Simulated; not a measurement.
# NRhC, PBE: a self-consistent calculation at fixed positions

Program: an electronic-structure code (development build), plane waves with its own PAW datasets. The cell is a known structure type with other elements put in, then strained and with its atoms displaced. It was generated, and needn't be a real material.

## Input

Lengths are in Å, energies in eV and positions fractional. Keys for the starting density, mixing and convergence are left out.

```yaml
crystal:
  lattice:
    - [-0.016951, 2.188643, 2.160919]
    - [2.228453, -0.007956, 2.151924]
    - [2.200934, 2.152129, 0.019562]
  atoms:
    - { symbol: "N", position: [0.246404, 0.273348, 0.243237] }
    - { symbol: Rh, position: [0.014841, 0.994226, 0.997507] }
    - { symbol: C, position: [0.750051, 0.741356, 0.755128] }
kpoints:
  mp_grid: { grid: [7, 7, 7], shift: [0.5, 0.0, 0.5] }
magnetization:
  spin_polarized: false
scf:
  occupations: { method: fermi_dirac }
  lower_state_search: "off"
hamiltonian:
  pseudopotentials: { kind: paw }
  xc: pbe
basis:
  ecutwfc: 420
```

## Result

- Free energy: -7028.8721 eV per cell, -2342.9574 eV per atom (its zero depends on the PAW datasets)
- Energy extrapolated to zero smearing: -7028.8504 eV per cell
- Valence electrons: 26
- k-points at the start of the run: 172
- Spin: not polarised

Electrons near each atom are the smooth valence density's integral over a sphere (radii in Å: N 1.02, Rh 1.40, C 1.06). The spheres may overlap, only waves up to 11 Å⁻¹ are summed, and the values aren't ionic charges.

| Atom | Electrons |
|---|---|
| N 1 | 5.44 |
| Rh 2 | 18.93 |
| C 3 | 4.53 |

Long-wave Fourier components of the smooth valence density, as its integral over the cell times exp(-iG·r), in electrons:

| h k l | d, Å | Re | Im |
|---|---|---|---|
| 1 0 0 | 2.542 | 9.14 | -1.79 |
| 0 1 0 | 2.527 | 8.55 | -0.57 |
| 1 1 1 | 2.517 | 9.28 | 0.55 |
| 0 0 1 | 2.486 | 9.07 | -0.79 |
| 0 1 1 | 2.223 | 3.73 | 0.62 |
| 1 0 1 | 2.174 | 3.60 | -0.69 |
| 1 1 0 | 2.147 | 3.56 | -0.21 |
| 1 -1 0 | 1.570 | 5.99 | -0.37 |
| 1 2 1 | 1.548 | 5.81 | -0.25 |
| 1 0 -1 | 1.540 | 5.73 | -0.45 |
| 1 1 2 | 1.539 | 5.74 | -0.15 |
| 2 1 1 | 1.538 | 5.73 | -0.59 |
| 0 1 -1 | 1.517 | 5.52 | -0.09 |
| 0 2 1 | 1.341 | 2.94 | 0.72 |

This state isn't known to be the ground state.
